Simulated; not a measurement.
# La4Se4F4, revPBE: a self-consistent calculation at fixed positions

Program: an electronic-structure code (development build), plane waves with its own PAW datasets. The cell is a known structure type with other elements put in, at an estimated volume. It was generated, and needn't be a real material.

## Input

Lengths are in Å, energies in eV and positions fractional. Keys for the starting density, mixing and convergence are left out.

```yaml
crystal:
  lattice:
    - [0.0, 6.256461, 0.0]
    - [6.95601, -3.128231, 0.0]
    - [0.0, 0.0, -6.251198]
  atoms:
    - { symbol: La, position: [0.3392, 0.6784, 0.0] }
    - { symbol: La, position: [0.1608, 0.3216, 0.5] }
    - { symbol: La, position: [0.6608, 0.3216, 0.0] }
    - { symbol: La, position: [0.8392, 0.6784, 0.5] }
    - { symbol: Se, position: [0.375, 0.0, 0.6253] }
    - { symbol: Se, position: [0.125, 0.0, 0.1253] }
    - { symbol: Se, position: [0.625, 0.0, 0.3747] }
    - { symbol: Se, position: [0.875, 0.0, 0.8747] }
    - { symbol: F, position: [0.4946, 0.5, 0.75] }
    - { symbol: F, position: [0.0054, 0.5, 0.25] }
    - { symbol: F, position: [0.5054, 0.5, 0.25] }
    - { symbol: F, position: [0.9946, 0.5, 0.75] }
kpoints:
  mp_grid: { grid: [3, 3, 3], shift: [0.0, 0.0, 0.5] }
magnetization:
  spin_polarized: false
scf:
  occupations: { method: cold, width: 0.0115 }
  lower_state_search: "off"
hamiltonian:
  pseudopotentials: { kind: paw }
  xc: revpbe
basis:
  ecutwfc: 420
```

## Result

- Free energy: -50175.5848 eV per cell, -4181.2987 eV per atom (its zero depends on the PAW datasets)
- Energy extrapolated to zero smearing: -50175.5844 eV per cell
- Valence electrons: 136
- k-points at the start of the run: 8
- Spin: not polarised

Electrons near each atom are the smooth valence density's integral over a sphere (radii in Å: La 1.40, Se 1.40, F 0.96). The spheres may overlap, only waves up to 11 Å⁻¹ are summed, and the values aren't ionic charges.

| Atom | Electrons |
|---|---|
| La 1 | 8.17 |
| La 2 | 8.17 |
| La 3 | 8.17 |
| La 4 | 8.17 |
| Se 5 | 15.16 |
| Se 6 | 15.16 |
| Se 7 | 15.16 |
| Se 8 | 15.16 |
| F 9 | 6.73 |
| F 10 | 6.73 |
| F 11 | 6.73 |
| F 12 | 6.73 |

Long-wave Fourier components of the smooth valence density, as the integral over the cell of the density times exp(-iG·r), in electrons:

| h k l | d, Å | Re | Im |
|---|---|---|---|
| 0 1 0 | 6.956 | 17.4 | 0.00 |
| 1 0 1 | 4.214 | 12.5 | 0.00 |
| 1 0 -1 | 4.214 | 12.5 | 0.00 |
| 1 -1 1 | 4.214 | 12.5 | 0.00 |
| 1 -1 -1 | 4.214 | 12.5 | 0.00 |
| 0 2 0 | 3.478 | 58.0 | 0.00 |
| 1 -2 1 | 3.200 | 40.0 | 0.00 |
| 1 -2 -1 | 3.200 | 40.0 | 0.00 |
| 1 1 1 | 3.200 | 40.0 | 0.00 |
| 1 1 -1 | 3.200 | 40.0 | 0.00 |
| 2 -1 0 | 3.128 | -5.01 | 0.00 |
| 0 0 2 | 3.126 | -5.25 | 0.00 |
| 2 -2 0 | 2.853 | 14.7 | 0.00 |
| 2 0 0 | 2.853 | 14.7 | 0.00 |

This state isn't known to be the ground state.
